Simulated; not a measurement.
# Lu4Zn4, r2SCAN: a self-consistent calculation at fixed positions

Program: an electronic-structure code (development build), plane waves with its own PAW datasets. The cell is strained, with displaced atoms. It was generated, and needn't be a real material.

## Input

Lengths are in Å, energies in eV and positions fractional. Keys for the starting density, mixing and convergence are left out.

```yaml
crystal:
  lattice:
    - [3.518366, -0.010763, -3.530903]
    - [-0.025823, 7.05289, -0.004296]
    - [3.520922, -0.015059, 3.533459]
  atoms:
    - { symbol: Lu, position: [0.059521, 0.007273, 0.988908] }
    - { symbol: Lu, position: [0.917773, 0.548341, 0.010716] }
    - { symbol: Lu, position: [0.503875, 0.015644, 0.44481] }
    - { symbol: Lu, position: [0.425155, 0.513788, 0.47125] }
    - { symbol: Zn, position: [0.938133, 0.229347, 0.41143] }
    - { symbol: Zn, position: [0.945065, 0.755935, 0.584627] }
    - { symbol: Zn, position: [0.567672, 0.273309, 0.992957] }
    - { symbol: Zn, position: [0.555607, 0.837296, 0.971374] }
kpoints:
  mp_grid: { grid: [4, 3, 4], shift: [0.5, 0.5, 0.0] }
magnetization:
  spin_polarized: false
scf:
  occupations: { method: gaussian, width: 0.2218 }
  lower_state_search: "off"
hamiltonian:
  pseudopotentials: { kind: paw }
  xc: r2scan
basis:
  ecutwfc: 500
```

## Result

- Free energy: -72278.3670 eV per cell, -9034.7959 eV per atom (its zero depends on the PAW datasets)
- Energy extrapolated to zero smearing: -72278.3151 eV per cell
- Valence electrons: 148
- k-points at the start of the run: 24
- Spin: not polarised

Electrons near each atom are the smooth valence density's integral over a sphere (radii in Å: Lu 1.40, Zn 1.40). The spheres may overlap, only waves up to 11 Å⁻¹ are summed, and the values aren't ionic charges.

| Atom | Electrons |
|---|---|
| Lu 1 | 22.92 |
| Lu 2 | 22.95 |
| Lu 3 | 22.91 |
| Lu 4 | 22.74 |
| Zn 5 | 11.36 |
| Zn 6 | 11.42 |
| Zn 7 | 11.36 |
| Zn 8 | 11.50 |

Long-wave Fourier components of the smooth valence density, as its integral over the cell times exp(-iG·r), in electrons:

| h k l | d, Å | Re | Im |
|---|---|---|---|
| 0 1 0 | 7.053 | 7.08 | 4.13 |
| 0 0 1 | 4.988 | 4.39 | -8.93 |
| 1 0 0 | 4.984 | -1.74 | 9.01 |
| 0 1 -1 | 4.084 | 15.0 | 3.76 |
| 1 -1 0 | 4.079 | -1.18 | -11.4 |
| 1 1 0 | 4.062 | -3.03 | 0.53 |
| 0 1 1 | 4.061 | -7.09 | 3.36 |
| 1 0 -1 | 3.532 | 36.5 | 4.07 |
| 0 2 0 | 3.526 | 39.4 | -10.0 |
| 1 0 1 | 3.520 | 35.0 | 19.0 |
| 1 1 -1 | 3.160 | 1.34 | -18.9 |
| 1 -1 1 | 3.159 | 9.77 | -19.0 |
| 1 -1 -1 | 3.157 | -6.67 | -34.3 |
| 1 1 1 | 3.140 | -9.51 | -17.4 |

This state isn't known to be the ground state.
